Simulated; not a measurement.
# Ge8Nd4Li4, PBE: a self-consistent calculation at fixed positions

Program: an electronic-structure code (development build), plane waves with its own PAW datasets. The cell matches entry 4327895 of the Crystallography Open Database, at 1.021 times its volume per atom.

## Input

Lengths are in Å, energies in eV and positions fractional. Keys for the starting density, mixing and convergence are left out.

```yaml
crystal:
  lattice:
    - [7.826952, 0.0, 0.0]
    - [0.0, 3.96342, 0.0]
    - [0.0, 0.0, 10.717879]
  atoms:
    - { symbol: Ge, position: [0.22432, 0.25, 0.06731] }
    - { symbol: Ge, position: [0.27568, 0.75, 0.56731] }
    - { symbol: Ge, position: [0.72432, 0.25, 0.43269] }
    - { symbol: Ge, position: [0.77568, 0.75, 0.93269] }
    - { symbol: Ge, position: [0.15469, 0.25, 0.68377] }
    - { symbol: Ge, position: [0.34531, 0.75, 0.18377] }
    - { symbol: Ge, position: [0.65469, 0.25, 0.81623] }
    - { symbol: Ge, position: [0.84531, 0.75, 0.31623] }
    - { symbol: Nd, position: [0.14027, 0.25, 0.36507] }
    - { symbol: Nd, position: [0.35973, 0.75, 0.86507] }
    - { symbol: Nd, position: [0.64027, 0.25, 0.13493] }
    - { symbol: Nd, position: [0.85973, 0.75, 0.63493] }
    - { symbol: Li, position: [0.4918, 0.25, 0.6097] }
    - { symbol: Li, position: [0.0082, 0.75, 0.1097] }
    - { symbol: Li, position: [0.9918, 0.25, 0.8903] }
    - { symbol: Li, position: [0.5082, 0.75, 0.3903] }
kpoints:
  mp_grid: { grid: [3, 5, 2], shift: [0.5, 0.5, 0.0] }
magnetization:
  spin_polarized: false
scf:
  occupations: { method: fermi_dirac }
  lower_state_search: "off"
hamiltonian:
  pseudopotentials: { kind: paw }
  xc: pbe
basis:
  ecutwfc: 420
```

## Result

- Free energy: -64506.6327 eV per cell, -4031.6645 eV per atom (its zero depends on the PAW datasets)
- Energy extrapolated to zero smearing: -64505.3494 eV per cell
- Valence electrons: 180
- k-points at the start of the run: 12
- Spin: not polarised

Electrons near each atom are the smooth valence density's integral over a sphere (radii in Å: Ge 1.40, Nd 1.40, Li 1.40). The spheres may overlap, only waves up to 11 Å⁻¹ are summed, and the values aren't ionic charges.

| Atom | Electrons |
|---|---|
| Ge 1 | 13.04 |
| Ge 2 | 13.04 |
| Ge 3 | 13.04 |
| Ge 4 | 13.04 |
| Ge 5 | 13.05 |
| Ge 6 | 13.05 |
| Ge 7 | 13.05 |
| Ge 8 | 13.05 |
| Nd 9 | 11.52 |
| Nd 10 | 11.52 |
| Nd 11 | 11.52 |
| Nd 12 | 11.52 |
| Li 13 | 2.89 |
| Li 14 | 2.89 |
| Li 15 | 2.89 |
| Li 16 | 2.89 |

Long-wave Fourier components of the smooth valence density, as its integral over the cell times exp(-iG·r), in electrons:

| h k l | d, Å | Re | Im |
|---|---|---|---|
| 1 0 1 | 6.321 | -15.5 | 0.00 |
| 1 0 -1 | 6.321 | -15.5 | 0.00 |
| 0 0 2 | 5.359 | -3.95 | 0.00 |
| 1 0 2 | 4.422 | -33.8 | 0.00 |
| 1 0 -2 | 4.422 | 33.8 | 0.00 |
| 2 0 0 | 3.913 | -55.8 | 0.00 |
| 0 1 1 | 3.717 | 2.77 | 0.00 |
| 0 1 -1 | 3.717 | -2.77 | 0.00 |
| 2 0 1 | 3.676 | 6.24 | 0.00 |
| 2 0 -1 | 3.676 | -6.24 | 0.00 |
| 1 1 1 | 3.358 | -8.11 | 0.00 |
| 1 1 -1 | 3.358 | -8.11 | 0.00 |
| 1 -1 1 | 3.358 | 8.11 | 0.00 |
| 1 -1 -1 | 3.358 | 8.11 | 0.00 |

This state isn't known to be the ground state.
